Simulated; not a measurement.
# As2ErCd2, a composed functional +U: a self-consistent calculation at fixed positions

Program: an electronic-structure code (development build), plane waves with its own PAW datasets. The cell is a known structure type with other elements put in, then strained and with its atoms displaced. It was generated, and needn't be a real material.

## Input

Lengths are in Å, energies in eV and positions fractional. Keys for the starting density, mixing and convergence are left out.

```yaml
crystal:
  lattice:
    - [4.387736, 0.009123, -0.019]
    - [-2.185968, 3.905919, -0.010364]
    - [-0.032002, -0.038632, 7.434685]
  atoms:
    - { symbol: As, position: [0.275583, 0.685166, 0.251703] }
    - { symbol: As, position: [0.691365, 0.332141, 0.758553] }
    - { symbol: Er, position: [0.935807, 0.923193, 0.96575] }
    - { symbol: Cd, position: [0.3544, 0.743614, 0.631283] }
    - { symbol: Cd, position: [0.684418, 0.393737, 0.373608] }
kpoints:
  mp_grid: { grid: [5, 5, 3], shift: [0.5, 0.5, 0.0] }
magnetization:
  spin_polarized: false
scf:
  occupations: { method: methfessel_paxton, width: 0.011 }
hamiltonian:
  pseudopotentials: { kind: paw }
  xc: { exchange: r2scan, correlation: pbe }
  hubbard:
    projectors: all-electron-ortho-atomic
    sites: [{ species: Er, l: f, u_eff: 3.65 }]
basis:
  ecutwfc: 500
```

## Result

- Free energy: -38360.7765 eV per cell, -7672.1553 eV per atom (its zero depends on the PAW datasets)
- Energy extrapolated to zero smearing: -38360.7765 eV per cell
- Valence electrons: 92
- k-points at the start of the run: 38
- Spin: not polarised

Electrons near each atom are the smooth valence density's integral over a sphere (radii in Å: As 1.40, Er 1.40, Cd 1.40). The spheres may overlap, only waves up to 11 Å⁻¹ are summed, and the values aren't ionic charges.

| Atom | Electrons |
|---|---|
| As 1 | 14.16 |
| As 2 | 14.26 |
| Er 3 | 19.98 |
| Cd 4 | 18.75 |
| Cd 5 | 18.73 |

Eigenvalues of the Hubbard occupation matrices (for one spin):

- Er 3 4f: 0.00 0.98 0.99 0.99 1.00 1.00 1.00

Long-wave Fourier components of the smooth valence density, as its integral over the cell times exp(-iG·r), in electrons:

| h k l | d, Å | Re | Im |
|---|---|---|---|
| 0 0 1 | 7.434 | -5.24 | 4.63 |
| 0 1 0 | 3.910 | -8.44 | 14.3 |
| 1 0 0 | 3.833 | -6.30 | 7.83 |
| 1 -1 0 | 3.820 | -16.3 | -9.09 |
| 0 0 2 | 3.717 | -9.47 | 8.45 |
| 0 1 -1 | 3.475 | 21.0 | -6.69 |
| 0 1 1 | 3.446 | 22.8 | 12.7 |
| 1 0 -1 | 3.424 | 28.5 | 6.67 |
| 1 -1 -1 | 3.401 | 27.4 | 1.68 |
| 1 -1 1 | 3.394 | 22.8 | 1.85 |
| 1 0 1 | 3.390 | 19.5 | 3.74 |
| 0 1 -2 | 2.708 | 1.30 | 9.28 |
| 1 0 -2 | 2.685 | 41.1 | -1.50 |
| 0 1 2 | 2.680 | 37.5 | -0.42 |

This state isn't known to be the ground state.
